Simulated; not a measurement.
# NAu3Al2, PBE: a self-consistent calculation at fixed positions

Program: an electronic-structure code (development build), plane waves with its own PAW datasets. The cell is a known structure type with other elements put in, at an estimated volume. It was generated, and needn't be a real material.

## Input

Lengths are in Å, energies in eV and positions fractional. Keys for the starting density, mixing and convergence are left out.

```yaml
crystal:
  lattice:
    - [5.331337, 0.0, 0.0]
    - [-2.665669, 4.617078, 0.0]
    - [0.0, 0.0, 3.665912]
  atoms:
    - { symbol: "N", position: [0.0, 0.0, 0.0] }
    - { symbol: Au, position: [0.5, 0.0, 0.5] }
    - { symbol: Au, position: [0.5, 0.5, 0.5] }
    - { symbol: Au, position: [0.0, 0.5, 0.5] }
    - { symbol: Al, position: [0.66667, 0.33333, 0.0] }
    - { symbol: Al, position: [0.33333, 0.66667, 0.0] }
kpoints:
  mp_grid: { grid: [4, 4, 5], shift: [0.0, 0.0, 0.0] }
magnetization:
  spin_polarized: false
scf:
  occupations: { method: fermi_dirac, width: 0.0326 }
  lower_state_search: "off"
hamiltonian:
  pseudopotentials: { kind: paw }
  xc: pbe
basis:
  ecutwfc: 420
```

## Result

- Free energy: -40899.9597 eV per cell, -6816.6600 eV per atom (its zero depends on the PAW datasets)
- Energy extrapolated to zero smearing: -40899.9465 eV per cell
- Valence electrons: 68
- k-points at the start of the run: 12
- Spin: not polarised

Electrons near each atom are the smooth valence density's integral over a sphere (radii in Å: N 1.02, Au 1.40, Al 1.40). The spheres may overlap, only waves up to 11 Å⁻¹ are summed, and the values aren't ionic charges.

| Atom | Electrons |
|---|---|
| N 1 | 4.21 |
| Au 2 | 18.36 |
| Au 3 | 18.36 |
| Au 4 | 18.36 |
| Al 5 | 3.05 |
| Al 6 | 3.05 |

Long-wave Fourier components of the smooth valence density, as its integral over the cell times exp(-iG·r), in electrons:

| h k l | d, Å | Re | Im |
|---|---|---|---|
| 0 1 0 | 4.617 | -12.4 | 0.00 |
| 1 -1 0 | 4.617 | -12.4 | 0.00 |
| 1 0 0 | 4.617 | -12.4 | 0.00 |
| 0 0 1 | 3.666 | -34.9 | 0.00 |
| 0 1 1 | 2.871 | 13.9 | 0.00 |
| 0 1 -1 | 2.871 | 13.9 | 0.00 |
| 1 0 1 | 2.871 | 13.9 | 0.00 |
| 1 0 -1 | 2.871 | 13.9 | 0.00 |
| 1 -1 1 | 2.871 | 13.9 | 0.00 |
| 1 -1 -1 | 2.871 | 13.9 | 0.00 |
| 1 1 0 | 2.666 | -6.93 | 0.00 |
| 1 -2 0 | 2.666 | -6.93 | 0.00 |
| 2 -1 0 | 2.666 | -6.93 | 0.00 |
| 0 2 0 | 2.308 | 28.7 | 0.00 |

This state isn't known to be the ground state.
